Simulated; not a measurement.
# Pb3Th, a composed functional: a self-consistent calculation at fixed positions

Program: an electronic-structure code (development build), plane waves with its own PAW datasets. The cell is strained, with displaced atoms. It was generated, and needn't be a real material.

## Input

Lengths are in Å, energies in eV and positions fractional. Keys for the starting density, mixing and convergence are left out.

```yaml
crystal:
  lattice:
    - [4.909096, -0.061307, -0.066171]
    - [-0.061307, 4.777943, -0.037665]
    - [-0.066171, -0.037665, 4.799929]
  atoms:
    - { symbol: Pb, position: [0.977714, 0.493192, 0.471716] }
    - { symbol: Pb, position: [0.435349, 0.981443, 0.505719] }
    - { symbol: Pb, position: [0.459281, 0.493826, 0.030688] }
    - { symbol: Th, position: [0.055917, 0.035971, 0.006288] }
kpoints:
  mp_grid: { grid: [4, 4, 4], shift: [0.0, 0.5, 0.5] }
magnetization:
  spin_polarized: false
scf:
  occupations: { method: gaussian, width: 0.0353 }
  lower_state_search: "off"
hamiltonian:
  pseudopotentials: { kind: paw }
  xc:
    exchange: { pbe: { weight: 1.0, kappa: 0.477, mu: 0.2321 } }
    correlation: { pbe: { weight: 1.0, beta: 0.0724 } }
basis:
  ecutwfc: 420
```

## Result

- Free energy: -48937.5315 eV per cell, -12234.3829 eV per atom (its zero depends on the PAW datasets)
- Energy extrapolated to zero smearing: -48937.5299 eV per cell
- Valence electrons: 54
- k-points at the start of the run: 32
- Spin: not polarised

Electrons near each atom are the smooth valence density's integral over a sphere (radii in Å: Pb 1.40, Th 1.40). The spheres may overlap, only waves up to 11 Å⁻¹ are summed, and the values aren't ionic charges.

| Atom | Electrons |
|---|---|
| Pb 1 | 12.14 |
| Pb 2 | 12.18 |
| Pb 3 | 12.18 |
| Th 4 | 8.63 |

Long-wave Fourier components of the smooth valence density, as its integral over the cell times exp(-iG·r), in electrons:

| h k l | d, Å | Re | Im |
|---|---|---|---|
| 1 0 0 | 4.907 | -2.60 | -8.15 |
| 0 0 1 | 4.798 | -3.30 | -3.84 |
| 0 1 0 | 4.776 | -3.52 | -1.30 |
| 1 0 -1 | 3.479 | -3.92 | -1.31 |
| 1 -1 0 | 3.467 | -3.54 | -2.12 |
| 0 1 -1 | 3.413 | -3.55 | -5.25 |
| 1 0 1 | 3.384 | -4.27 | -2.03 |
| 1 1 0 | 3.379 | -3.67 | -5.96 |
| 0 1 1 | 3.358 | -4.02 | 1.17 |
| 1 -1 -1 | 2.821 | 23.2 | 4.16 |
| 1 1 -1 | 2.803 | 21.7 | 5.25 |
| 1 -1 1 | 2.800 | 23.5 | 3.21 |
| 1 1 1 | 2.724 | 21.3 | 4.40 |
| 2 0 0 | 2.453 | 16.5 | 7.24 |

This state isn't known to be the ground state.
